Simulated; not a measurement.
# CsP3Zn3, r2SCAN: a self-consistent calculation at fixed positions

Program: an electronic-structure code (development build), plane waves with its own PAW datasets. The cell is a crystal's, with a point defect. It was generated, and needn't be a real material.

## Input

Lengths are in Å, energies in eV and positions fractional. Keys for the starting density, mixing and convergence are left out.

```yaml
crystal:
  lattice:
    - [3.984457, -0.025981, 0.084086]
    - [-0.025981, 3.914775, 0.045928]
    - [0.212673, 0.116162, 10.442548]
  atoms:
    - { symbol: Cs, position: [0.983602, 0.049232, 0.516186] }
    - { symbol: P, position: [0.570149, 0.508397, 0.252346] }
    - { symbol: P, position: [0.446048, 0.446173, 0.739252] }
    - { symbol: P, position: [0.975898, 0.99137, 0.017096] }
    - { symbol: Zn, position: [0.946026, 0.544532, 0.164795] }
    - { symbol: Zn, position: [0.057759, 0.494095, 0.833606] }
    - { symbol: Zn, position: [0.526535, 0.971684, 0.858132] }
kpoints:
  mp_grid: { grid: [5, 5, 2], shift: [0.0, 0.0, 0.5] }
magnetization:
  spin_polarized: false
scf:
  occupations: { method: fermi_dirac }
  lower_state_search: "off"
hamiltonian:
  pseudopotentials: { kind: paw }
  xc: r2scan
basis:
  ecutwfc: 500
```

## Result

- Free energy: -17936.1545 eV per cell, -2562.3078 eV per atom (its zero depends on the PAW datasets)
- Energy extrapolated to zero smearing: -17936.0990 eV per cell
- Valence electrons: 60
- k-points at the start of the run: 25
- Spin: not polarised

Electrons near each atom are the smooth valence density's integral over a sphere (radii in Å: Cs 1.40, P 1.39, Zn 1.40). The spheres may overlap, only waves up to 11 Å⁻¹ are summed, and the values aren't ionic charges.

| Atom | Electrons |
|---|---|
| Cs 1 | 6.69 |
| P 2 | 5.23 |
| P 3 | 5.34 |
| P 4 | 4.40 |
| Zn 5 | 12.08 |
| Zn 6 | 11.85 |
| Zn 7 | 11.48 |

Long-wave Fourier components of the smooth valence density, as its integral over the cell times exp(-iG·r), in electrons:

| h k l | d, Å | Re | Im |
|---|---|---|---|
| 0 0 1 | 10.434 | 15.2 | 9.32 |
| 0 0 2 | 5.217 | -10.3 | 7.71 |
| 1 0 0 | 3.982 | 10.4 | 2.54 |
| 0 1 0 | 3.914 | -7.69 | 1.92 |
| 1 0 1 | 3.773 | 8.04 | -6.33 |
| 0 1 1 | 3.693 | -2.23 | 10.6 |
| 1 0 -1 | 3.669 | -4.79 | 8.03 |
| 0 1 -1 | 3.637 | -6.93 | -3.35 |
| 0 0 3 | 3.478 | -26.9 | 4.21 |
| 1 0 2 | 3.231 | 6.82 | -9.15 |
| 0 1 2 | 3.166 | 16.0 | 5.71 |
| 1 0 -2 | 3.103 | -1.42 | 9.49 |
| 0 1 -2 | 3.096 | 14.4 | -8.81 |
| 1 -1 0 | 2.811 | -14.8 | 1.77 |

This state isn't known to be the ground state.
